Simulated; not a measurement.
# PtMn3NSb2Na2Ti2O, PBE: a self-consistent calculation at fixed positions

Program: an electronic-structure code (development build), plane waves with its own PAW datasets. The cell is a stack of two films. It was generated, and needn't be a real material.

## Input

Lengths are in Å, energies in eV and positions fractional. Keys for the starting density, mixing and convergence are left out.

```yaml
crystal:
  lattice:
    - [4.088867, -0.028215, -0.071131]
    - [-0.028215, 4.008995, -0.030203]
    - [-0.226896, -0.096343, 13.1078]
  atoms:
    - { symbol: Pt, position: [0.625119, 0.456008, 0.220026] }
    - { symbol: Mn, position: [0.089142, 0.929237, 0.220863] }
    - { symbol: Mn, position: [0.607588, 0.975906, 0.075391] }
    - { symbol: Mn, position: [0.073967, 0.469607, 0.071853] }
    - { symbol: "N", position: [0.109328, 0.975725, 0.072527] }
    - { symbol: Sb, position: [0.377451, 0.194401, 0.467094] }
    - { symbol: Sb, position: [0.369035, 0.179489, 0.792908] }
    - { symbol: Na, position: [0.857352, 0.669789, 0.871986] }
    - { symbol: Na, position: [0.843733, 0.648557, 0.389403] }
    - { symbol: Ti, position: [0.868064, 0.185052, 0.637065] }
    - { symbol: Ti, position: [0.349393, 0.668395, 0.632998] }
    - { symbol: O, position: [0.847264, 0.662273, 0.632307] }
kpoints:
  mp_grid: { grid: [5, 5, 2], shift: [0.5, 0.5, 0.0] }
magnetization:
  spin_polarized: false
scf:
  occupations: { method: fermi_dirac }
  lower_state_search: "off"
hamiltonian:
  pseudopotentials: { kind: paw }
  xc: pbe
basis:
  ecutwfc: 420
```

## Result

- Free energy: -46112.4060 eV per cell, -3842.7005 eV per atom (its zero depends on the PAW datasets)
- Energy extrapolated to zero smearing: -46112.1595 eV per cell
- Valence electrons: 146
- k-points at the start of the run: 26
- Spin: not polarised

Electrons near each atom are the smooth valence density's integral over a sphere (radii in Å: Pt 1.40, Mn 1.40, N 1.02, Sb 1.40, Na 1.40, Ti 1.40, O 0.95). The spheres may overlap, only waves up to 11 Å⁻¹ are summed, and the values aren't ionic charges.

| Atom | Electrons |
|---|---|
| Pt 1 | 16.86 |
| Mn 2 | 14.41 |
| Mn 3 | 14.49 |
| Mn 4 | 14.58 |
| N 5 | 4.89 |
| Sb 6 | 13.16 |
| Sb 7 | 13.24 |
| Na 8 | 8.36 |
| Na 9 | 8.57 |
| Ti 10 | 11.23 |
| Ti 11 | 11.12 |
| O 12 | 5.76 |

Long-wave Fourier components of the smooth valence density, as its integral over the cell times exp(-iG·r), in electrons:

| h k l | d, Å | Re | Im |
|---|---|---|---|
| 0 0 1 | 13.101 | 6.26 | -13.4 |
| 0 0 2 | 6.550 | -9.73 | -34.5 |
| 0 0 3 | 4.367 | -8.80 | -8.58 |
| 1 0 0 | 4.087 | 2.11 | 2.52 |
| 0 1 0 | 4.008 | -1.17 | -2.29 |
| 1 0 -1 | 3.941 | 1.13 | 7.02 |
| 1 0 1 | 3.863 | 13.6 | -1.91 |
| 0 1 -1 | 3.849 | -1.45 | 3.33 |
| 0 1 1 | 3.817 | 9.18 | 6.21 |
| 1 0 -2 | 3.523 | 1.72 | 2.04 |
| 0 1 -2 | 3.442 | 1.33 | 1.81 |
| 1 0 2 | 3.414 | 0.58 | -7.47 |
| 0 1 2 | 3.396 | 3.19 | -4.67 |
| 0 0 4 | 3.275 | -12.2 | -3.79 |

This state isn't known to be the ground state.
